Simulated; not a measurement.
# H4PtNa2, PBE: a self-consistent calculation at fixed positions

Program: an electronic-structure code (development build), plane waves with its own PAW datasets. The cell is strained, with displaced atoms. It was generated, and needn't be a real material.

## Input

Lengths are in Å, energies in eV and positions fractional. Keys for the starting density, mixing and convergence are left out.

```yaml
crystal:
  lattice:
    - [-2.634554, 2.739041, 3.521618]
    - [2.66513, -2.557673, 3.404755]
    - [2.595072, 2.518192, -3.381058]
  atoms:
    - { symbol: H, position: [0.202563, 0.250925, 0.429837] }
    - { symbol: H, position: [0.21115, 0.782697, 0.985899] }
    - { symbol: H, position: [0.781352, 0.775067, 0.596855] }
    - { symbol: H, position: [0.792937, 0.209187, 0.996526] }
    - { symbol: Pt, position: [0.949602, 0.963912, 0.970195] }
    - { symbol: Na, position: [0.720721, 0.228096, 0.481512] }
    - { symbol: Na, position: [0.251184, 0.744512, 0.50319] }
kpoints:
  mp_grid: { grid: [4, 4, 5], shift: [0.0, 0.5, 0.0] }
magnetization:
  spin_polarized: false
scf:
  occupations: { method: fermi_dirac }
  lower_state_search: "off"
hamiltonian:
  pseudopotentials: { kind: paw }
  xc: pbe
basis:
  ecutwfc: 420
```

## Result

- Free energy: -15560.7642 eV per cell, -2222.9663 eV per atom (its zero depends on the PAW datasets)
- Energy extrapolated to zero smearing: -15560.7642 eV per cell
- Valence electrons: 40
- k-points at the start of the run: 40
- Spin: not polarised

Electrons near each atom are the smooth valence density's integral over a sphere (radii in Å: H 0.66, Pt 1.40, Na 1.40). The spheres may overlap, only waves up to 11 Å⁻¹ are summed, and the values aren't ionic charges.

| Atom | Electrons |
|---|---|
| H 1 | 0.68 |
| H 2 | 0.69 |
| H 3 | 0.96 |
| H 4 | 0.79 |
| Pt 5 | 17.65 |
| Na 6 | 8.25 |
| Na 7 | 8.26 |

Long-wave Fourier components of the smooth valence density, as its integral over the cell times exp(-iG·r), in electrons:

| h k l | d, Å | Re | Im |
|---|---|---|---|
| 1 0 0 | 4.294 | 12.7 | 4.21 |
| 0 1 0 | 4.206 | 14.8 | 3.17 |
| 1 0 -1 | 4.168 | 14.9 | 1.84 |
| 0 1 -1 | 4.080 | 15.0 | 0.56 |
| 1 -1 0 | 3.745 | -1.40 | 1.44 |
| 0 0 1 | 3.688 | -1.57 | 1.99 |
| 1 1 -1 | 3.459 | 0.69 | 2.58 |
| 1 -1 -1 | 2.630 | 19.7 | -1.66 |
| 1 -1 1 | 2.626 | 19.4 | 3.19 |
| 2 0 -1 | 2.581 | 20.6 | 5.84 |
| 1 1 0 | 2.580 | 20.0 | 6.96 |
| 0 2 -1 | 2.503 | 20.8 | 3.73 |
| 1 1 -2 | 2.470 | 21.0 | 2.13 |
| 2 -1 0 | 2.267 | 8.35 | 3.37 |

This state isn't known to be the ground state.
